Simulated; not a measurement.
# As4Th2, PBE: a self-consistent calculation at fixed positions

Program: an electronic-structure code (development build), plane waves with its own PAW datasets. The cell matches entry 9008345 of the Crystallography Open Database, at 1.027 times its volume per atom.

## Input

Lengths are in Å, energies in eV and positions fractional. Keys for the starting density, mixing and convergence are left out.

```yaml
crystal:
  lattice:
    - [4.122156, 0.0, 0.0]
    - [0.0, 4.122156, 0.0]
    - [0.0, 0.0, 8.650877]
  atoms:
    - { symbol: As, position: [0.0, 0.0, 0.0] }
    - { symbol: As, position: [0.5, 0.5, 0.0] }
    - { symbol: As, position: [0.5, 0.0, 0.64] }
    - { symbol: As, position: [0.0, 0.5, 0.36] }
    - { symbol: Th, position: [0.5, 0.0, 0.28] }
    - { symbol: Th, position: [0.0, 0.5, 0.72] }
kpoints:
  mp_grid: { grid: [5, 5, 2], shift: [0.0, 0.0, 0.0] }
magnetization:
  spin_polarized: false
scf:
  occupations: { method: fermi_dirac }
  lower_state_search: "off"
hamiltonian:
  pseudopotentials: { kind: paw }
  xc: pbe
basis:
  ecutwfc: 420
```

## Result

- Free energy: -45898.2033 eV per cell, -7649.7006 eV per atom (its zero depends on the PAW datasets)
- Energy extrapolated to zero smearing: -45898.1566 eV per cell
- Valence electrons: 84
- k-points at the start of the run: 12
- Spin: not polarised

Electrons near each atom are the smooth valence density's integral over a sphere (radii in Å: As 1.40, Th 1.40). The spheres may overlap, only waves up to 11 Å⁻¹ are summed, and the values aren't ionic charges.

| Atom | Electrons |
|---|---|
| As 1 | 13.94 |
| As 2 | 13.94 |
| As 3 | 14.21 |
| As 4 | 14.21 |
| Th 5 | 8.54 |
| Th 6 | 8.54 |

Long-wave Fourier components of the smooth valence density, as its integral over the cell times exp(-iG·r), in electrons:

| h k l | d, Å | Re | Im |
|---|---|---|---|
| 0 0 1 | 8.651 | 6.35 | 0.00 |
| 0 0 2 | 4.325 | 7.25 | 0.00 |
| 0 1 1 | 3.721 | 0.00 | 6.90 |
| 0 1 -1 | 3.721 | 0.00 | -6.90 |
| 1 0 1 | 3.721 | 0.00 | -6.90 |
| 1 0 -1 | 3.721 | 0.00 | 6.90 |
| 0 1 2 | 2.984 | 0.00 | -17.1 |
| 0 1 -2 | 2.984 | 0.00 | 17.1 |
| 1 0 2 | 2.984 | 0.00 | 17.1 |
| 1 0 -2 | 2.984 | 0.00 | -17.1 |
| 1 1 0 | 2.915 | -7.17 | 0.00 |
| 1 -1 0 | 2.915 | -7.17 | 0.00 |
| 0 0 3 | 2.884 | 40.3 | 0.00 |
| 1 1 1 | 2.762 | 32.2 | 0.00 |

This state isn't known to be the ground state.
